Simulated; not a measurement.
# Ca2Ti2Si2O10, a composed functional: a self-consistent calculation at fixed positions

Program: an electronic-structure code (development build), plane waves with its own PAW datasets. The cell is strained, with displaced atoms. It was generated, and needn't be a real material.

## Input

Lengths are in Å, energies in eV and positions fractional. Keys for the starting density, mixing and convergence are left out.

```yaml
crystal:
  lattice:
    - [3.274483, 4.546371, 0.044244]
    - [3.272322, -4.544743, -0.144771]
    - [2.973296, -0.139109, -6.564937]
  atoms:
    - { symbol: Ca, position: [0.209906, 0.856878, 0.241535] }
    - { symbol: Ca, position: [0.831504, 0.16116, 0.734427] }
    - { symbol: Ti, position: [0.505995, 0.493865, 0.001191] }
    - { symbol: Ti, position: [0.50242, 0.506, 0.490425] }
    - { symbol: Si, position: [0.162435, 0.803749, 0.763312] }
    - { symbol: Si, position: [0.833647, 0.185364, 0.232047] }
    - { symbol: O, position: [0.569518, 0.413294, 0.757899] }
    - { symbol: O, position: [0.423191, 0.567621, 0.264609] }
    - { symbol: O, position: [0.284339, 0.15196, 0.583881] }
    - { symbol: O, position: [0.915707, 0.756435, 0.904203] }
    - { symbol: O, position: [0.734537, 0.870839, 0.402105] }
    - { symbol: O, position: [0.117948, 0.245139, 0.095007] }
    - { symbol: O, position: [0.389264, 0.813443, 0.893063] }
    - { symbol: O, position: [0.179793, 0.57411, 0.630636] }
    - { symbol: O, position: [0.578771, 0.197586, 0.136314] }
    - { symbol: O, position: [0.799459, 0.367579, 0.380163] }
kpoints:
  mp_grid: { grid: [4, 4, 3], shift: [0.0, 0.0, 0.5] }
magnetization:
  spin_polarized: false
scf:
  occupations: { method: gaussian, width: 0.0173 }
  lower_state_search: "off"
hamiltonian:
  pseudopotentials: { kind: paw }
  xc: { exchange: b88, correlation: pbe }
basis:
  ecutwfc: 420
```

## Result

- Free energy: -15637.2319 eV per cell, -977.3270 eV per atom (its zero depends on the PAW datasets)
- Energy extrapolated to zero smearing: -15637.2319 eV per cell
- Valence electrons: 112
- k-points at the start of the run: 26
- Spin: not polarised

Electrons near each atom are the smooth valence density's integral over a sphere (radii in Å: Ca 1.40, Ti 1.40, Si 1.40, O 0.95). The spheres may overlap, only waves up to 11 Å⁻¹ are summed, and the values aren't ionic charges.

| Atom | Electrons |
|---|---|
| Ca 1 | 8.57 |
| Ca 2 | 8.50 |
| Ti 3 | 11.60 |
| Ti 4 | 12.48 |
| Si 5 | 6.70 |
| Si 6 | 6.78 |
| O 7 | 5.70 |
| O 8 | 5.79 |
| O 9 | 5.80 |
| O 10 | 6.00 |
| O 11 | 5.85 |
| O 12 | 5.90 |
| O 13 | 5.78 |
| O 14 | 5.73 |
| O 15 | 5.86 |
| O 16 | 5.78 |

Long-wave Fourier components of the smooth valence density, as the integral over the cell of the density times exp(-iG·r), in electrons:

| h k l | d, Å | Re | Im |
|---|---|---|---|
| 0 0 1 | 6.514 | -0.20 | -1.58 |
| 1 0 0 | 5.003 | -18.9 | -1.96 |
| 0 1 0 | 4.920 | -15.7 | -3.28 |
| 0 1 1 | 4.919 | 3.76 | 0.79 |
| 1 0 1 | 4.832 | -1.85 | 1.47 |
| 1 -1 0 | 4.543 | 10.0 | -0.80 |
| 1 -1 -1 | 3.802 | -1.03 | -3.27 |
| 1 -1 1 | 3.654 | -0.17 | -4.15 |
| 1 0 -1 | 3.446 | 1.04 | -5.76 |
| 0 1 -1 | 3.363 | 2.62 | 3.39 |
| 0 1 2 | 3.362 | -31.8 | 0.24 |
| 1 0 2 | 3.282 | -26.9 | -2.02 |
| 1 1 1 | 3.272 | -3.10 | -1.65 |
| 0 0 2 | 3.257 | -0.84 | 0.74 |

This state isn't known to be the ground state.
